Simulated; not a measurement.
# Ga, r2SCAN: a self-consistent calculation at fixed positions

Program: an electronic-structure code (development build), plane waves with its own PAW datasets. The system is an isolated atom, molecule or cluster in a periodic box.

## Input

Lengths are in Å, energies in eV and positions fractional. Keys for the starting density, mixing and convergence are left out.

```yaml
crystal:
  lattice:
    - [7.287886, 0.0, 0.0]
    - [0.0, 7.287886, 0.0]
    - [0.0, 0.0, 7.287886]
  atoms:
    - { symbol: Ga, position: [0.5, 0.5, 0.5], spin: 1.0 }
kpoints:
  mp_grid: { grid: [1, 1, 1], shift: [0.0, 0.0, 0.0] }
magnetization:
  spin_polarized: true
scf:
  occupations: { method: fermi_dirac }
hamiltonian:
  pseudopotentials: { kind: paw }
  xc: r2scan
basis:
  ecutwfc: 500
```

## Result

- Free energy: -3787.3852 eV per cell, -3787.3852 eV per atom (its zero depends on the PAW datasets)
- Energy extrapolated to zero smearing: -3787.3689 eV per cell
- Valence electrons: 13
- k-points at the start of the run: 1 (the crystal's symmetry wasn't imposed)
- Spin: collinear
- Total spin moment of the cell: about 1.0 μB

Electrons near each atom are the smooth valence density's integral over a sphere (radii in Å: Ga 1.40). The spheres may overlap, only waves up to 11 Å⁻¹ are summed, and the values aren't ionic charges. The spin moments are the program's own, from other spheres that don't overlap.

| Atom | Electrons | Spin moment, μB |
|---|---|---|
| Ga 1 | 11.50 | 0.97 |

Long-wave Fourier components of the smooth valence density, as its integral over the cell times exp(-iG·r), in electrons:

| h k l | d, Å | Re | Im |
|---|---|---|---|
| 0 0 1 | 7.288 | -12.0 | 0.00 |
| 0 1 0 | 7.288 | -12.0 | 0.00 |
| 1 0 0 | 7.288 | -12.0 | 0.00 |
| 0 1 1 | 5.153 | 11.0 | 0.00 |
| 0 1 -1 | 5.153 | 11.3 | 0.00 |
| 1 0 1 | 5.153 | 11.0 | 0.00 |
| 1 0 -1 | 5.153 | 11.3 | 0.00 |
| 1 1 0 | 5.153 | 11.0 | 0.00 |
| 1 -1 0 | 5.153 | 11.3 | 0.00 |
| 1 1 1 | 4.208 | -10.1 | 0.00 |
| 1 1 -1 | 4.208 | -10.6 | 0.00 |
| 1 -1 1 | 4.208 | -10.6 | 0.00 |
| 1 -1 -1 | 4.208 | -10.6 | 0.00 |
| 0 0 2 | 3.644 | 9.90 | 0.00 |

This state isn't known to be the ground state.
